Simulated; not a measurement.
# Sc2Fe2O6, a composed functional: a self-consistent calculation at fixed positions

Program: an electronic-structure code (development build), plane waves with its own PAW datasets. The cell matches entry 4122825 of the Crystallography Open Database, at 1.008 times its volume per atom.

## Input

Lengths are in Å, energies in eV and positions fractional. Keys for the starting density, mixing and convergence are left out.

```yaml
crystal:
  lattice:
    - [2.60539381, 1.50422789, 4.65793356]
    - [-2.60539381, 1.50422789, 4.65793356]
    - [0.0, -3.00844574, 4.65793356]
  atoms:
    - { symbol: Sc, position: [0.2105, 0.2105, 0.2105] }
    - { symbol: Sc, position: [0.7105, 0.7105, 0.7105] }
    - { symbol: Fe, position: [0.0, 0.0, 0.0] }
    - { symbol: Fe, position: [0.5, 0.5, 0.5] }
    - { symbol: O, position: [0.1205, 0.3997, 0.7933] }
    - { symbol: O, position: [0.7933, 0.1205, 0.3997] }
    - { symbol: O, position: [0.3997, 0.7933, 0.1205] }
    - { symbol: O, position: [0.2933, 0.8997, 0.6205] }
    - { symbol: O, position: [0.8997, 0.6205, 0.2933] }
    - { symbol: O, position: [0.6205, 0.2933, 0.8997] }
kpoints:
  mp_grid: { grid: [4, 4, 4], shift: [0.5, 0.5, 0.5] }
magnetization:
  spin_polarized: true
scf:
  occupations: { method: fermi_dirac }
hamiltonian:
  pseudopotentials: { kind: paw }
  xc:
    exchange: { pbe: { weight: 1.0, kappa: 1.1, mu: 0.2664 } }
    correlation: lyp
basis:
  ecutwfc: 420
```

## Result

- Free energy: -16755.0189 eV per cell, -1675.5019 eV per atom (its zero depends on the PAW datasets)
- Energy extrapolated to zero smearing: -16755.0143 eV per cell
- Valence electrons: 90
- k-points at the start of the run: 32 (the crystal's symmetry wasn't imposed)
- Spin: collinear
- Total spin moment of the cell: about 0.0 μB

Electrons near each atom are the smooth valence density's integral over a sphere (radii in Å: Sc 1.40, Fe 1.40, O 0.95). The spheres may overlap, only waves up to 11 Å⁻¹ are summed, and the values aren't ionic charges. The spin moments are the program's own, from other spheres that don't overlap.

| Atom | Electrons | Spin moment, μB |
|---|---|---|
| Sc 1 | 10.04 | -0.02 |
| Sc 2 | 10.04 | 0.02 |
| Fe 3 | 15.78 | -3.48 |
| Fe 4 | 15.78 | 3.48 |
| O 5 | 5.76 | 0.07 |
| O 6 | 5.76 | 0.07 |
| O 7 | 5.76 | 0.07 |
| O 8 | 5.76 | -0.07 |
| O 9 | 5.76 | -0.07 |
| O 10 | 5.76 | -0.07 |

Long-wave Fourier components of the smooth valence density, as its integral over the cell times exp(-iG·r), in electrons:

| h k l | d, Å | Re | Im |
|---|---|---|---|
| 1 1 0 | 3.791 | 14.2 | -10.1 |
| 0 1 1 | 3.791 | 14.2 | -10.1 |
| 1 0 1 | 3.791 | 14.2 | -10.1 |
| 1 2 1 | 2.762 | 24.7 | 9.44 |
| 2 1 1 | 2.762 | 24.7 | 9.44 |
| 1 1 2 | 2.762 | 24.7 | 9.44 |
| 1 -1 0 | 2.605 | 20.0 | 0.00 |
| 0 1 -1 | 2.605 | 20.0 | 0.00 |
| 1 0 -1 | 2.605 | 20.0 | 0.00 |
| 2 2 2 | 2.329 | 2.90 | 5.91 |
| 1 2 0 | 2.274 | 16.5 | -6.97 |
| 2 1 0 | 2.274 | -16.5 | 6.97 |
| 0 2 1 | 2.274 | -16.5 | 6.97 |
| 2 0 1 | 2.274 | 16.5 | -6.97 |

This state isn't known to be the ground state.
